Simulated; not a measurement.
# BaTiO3, HSE06: a self-consistent calculation at fixed positions

Program: an electronic-structure code (development build), plane waves with its own PAW datasets. The cell matches entry 9016638 of the Crystallography Open Database, at 1.048 times its volume per atom.

## Input

Lengths are in Å, energies in eV and positions fractional. Keys for the starting density, mixing and convergence are left out.

```yaml
crystal:
  lattice:
    - [-4.05002565, 0.0, 0.0]
    - [0.0, -2.88211624, 2.88973403]
    - [0.0, 2.88211624, 2.88973403]
  atoms:
    - { symbol: Ba, position: [0.0, 0.0, 0.0] }
    - { symbol: Ti, position: [0.5, 0.5169, 0.5169] }
    - { symbol: O, position: [0.0, 0.401, 0.401] }
    - { symbol: O, position: [0.5, 0.9926, 0.5046] }
    - { symbol: O, position: [0.5, 0.5046, 0.9926] }
kpoints:
  mp_grid: { grid: [2, 2, 2], shift: [0, 0, 0] }
magnetization:
  spin_polarized: true
scf:
  occupations: { method: fermi_dirac }
hamiltonian:
  pseudopotentials: { kind: paw }
  xc: hse06
basis:
  ecutwfc: 420
```

## Result

The hybrid ran on the mesh above. Its free energy and density were then corrected to a 5×5×5 mesh, by adding the change that a PBE run showed between the two meshes.

- Free energy: -10162.2971 eV per cell, -2032.4594 eV per atom (its zero depends on the PAW datasets)
- Valence electrons: 40
- k-points at the start of the run: 6
- Spin: collinear, with every site's spin moment under 0.01 μB

Electrons near each atom are the smooth valence density's integral over a sphere (radii in Å: Ba 1.40, Ti 1.40, O 0.95). The spheres may overlap, only waves up to 11 Å⁻¹ are summed, and the values aren't ionic charges.

| Atom | Electrons |
|---|---|
| Ba 1 | 7.47 |
| Ti 2 | 11.24 |
| O 3 | 5.70 |
| O 4 | 5.71 |
| O 5 | 5.71 |

Long-wave Fourier components of the smooth valence density, as its integral over the cell times exp(-iG·r), in electrons:

| h k l | d, Å | Re | Im |
|---|---|---|---|
| 0 0 1 | 4.081 | -7.43 | -1.74 |
| 0 1 0 | 4.081 | -7.43 | -1.74 |
| 1 0 0 | 4.050 | -8.45 | 0.00 |
| 0 1 1 | 2.890 | 2.46 | 2.61 |
| 0 1 -1 | 2.882 | 5.62 | 0.00 |
| 1 1 0 | 2.875 | 6.36 | -3.66 |
| 1 -1 0 | 2.875 | 6.36 | 3.66 |
| 1 0 1 | 2.875 | 6.36 | -3.66 |
| 1 0 -1 | 2.875 | 6.36 | 3.66 |
| 1 1 1 | 2.352 | 4.96 | 4.93 |
| 1 -1 -1 | 2.352 | 4.96 | -4.93 |
| 1 1 -1 | 2.348 | 7.29 | 0.00 |
| 1 -1 1 | 2.348 | 7.29 | 0.00 |
| 0 0 2 | 2.041 | 13.0 | 2.09 |

This state isn't known to be the ground state. A hybrid can settle in a wrong state on a partly filled d or f shell, so these values are doubtful.
